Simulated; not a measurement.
# Ba2RhMoO5F, a composed functional: a self-consistent calculation at fixed positions

Program: an electronic-structure code (development build), plane waves with its own PAW datasets. The cell is a crystal's, with a point defect. It was generated, and needn't be a real material.

## Input

Lengths are in Å, energies in eV and positions fractional. Keys for the starting density, mixing and convergence are left out.

```yaml
crystal:
  lattice:
    - [-0.016193, 3.934881, 3.97735]
    - [4.014956, -0.04361, 4.004767]
    - [4.013243, 3.960585, -0.041896]
  atoms:
    - { symbol: Ba, position: [0.247192, 0.265545, 0.232117] }
    - { symbol: Ba, position: [0.735762, 0.785452, 0.740133] }
    - { symbol: Rh, position: [0.002072, 0.00158, 0.983537] }
    - { symbol: Mo, position: [0.4989, 0.476905, 0.519212] }
    - { symbol: O, position: [0.735946, 0.228487, 0.277431] }
    - { symbol: O, position: [0.271761, 0.741169, 0.247506] }
    - { symbol: O, position: [0.288369, 0.745375, 0.714859] }
    - { symbol: O, position: [0.748648, 0.263105, 0.739011] }
    - { symbol: O, position: [0.24356, 0.279873, 0.726895] }
    - { symbol: F, position: [0.734106, 0.748395, 0.255935] }
kpoints:
  mp_grid: { grid: [4, 4, 4], shift: [0.5, 0.0, 0.5] }
magnetization:
  spin_polarized: false
scf:
  occupations: { method: fermi_dirac }
  lower_state_search: "off"
hamiltonian:
  pseudopotentials: { kind: paw }
  xc: { exchange: b88, correlation: none }
basis:
  ecutwfc: 420
```

## Result

- Free energy: -26656.9570 eV per cell, -2665.6957 eV per atom (its zero depends on the PAW datasets)
- Energy extrapolated to zero smearing: -26656.8485 eV per cell
- Valence electrons: 88
- k-points at the start of the run: 32
- Spin: not polarised

Electrons near each atom are the smooth valence density's integral over a sphere (radii in Å: Ba 1.40, Rh 1.40, Mo 1.40, O 0.95, F 0.96). The spheres may overlap, only waves up to 11 Å⁻¹ are summed, and the values aren't ionic charges.

| Atom | Electrons |
|---|---|
| Ba 1 | 7.44 |
| Ba 2 | 7.47 |
| Rh 3 | 16.54 |
| Mo 4 | 13.93 |
| O 5 | 5.75 |
| O 6 | 5.73 |
| O 7 | 5.78 |
| O 8 | 5.82 |
| O 9 | 5.82 |
| F 10 | 6.81 |

Long-wave Fourier components of the smooth valence density, as its integral over the cell times exp(-iG·r), in electrons:

| h k l | d, Å | Re | Im |
|---|---|---|---|
| 0 1 0 | 4.648 | 2.91 | -0.66 |
| 0 0 1 | 4.645 | 0.17 | 1.63 |
| 1 0 0 | 4.605 | -0.12 | 0.75 |
| 1 1 1 | 4.581 | 2.05 | 1.60 |
| 0 1 1 | 4.022 | 23.3 | 1.04 |
| 1 1 0 | 4.011 | 21.2 | 1.65 |
| 1 0 1 | 3.969 | 23.0 | -0.37 |
| 0 1 -1 | 2.846 | 13.4 | 1.42 |
| 1 0 -1 | 2.845 | 14.4 | -0.85 |
| 1 2 1 | 2.835 | 13.7 | -0.09 |
| 1 -1 0 | 2.832 | 15.6 | 3.55 |
| 1 1 2 | 2.819 | 15.4 | 1.90 |
| 2 1 1 | 2.797 | 13.5 | 0.55 |
| 1 1 -1 | 2.430 | 1.51 | -3.70 |

This state isn't known to be the ground state.
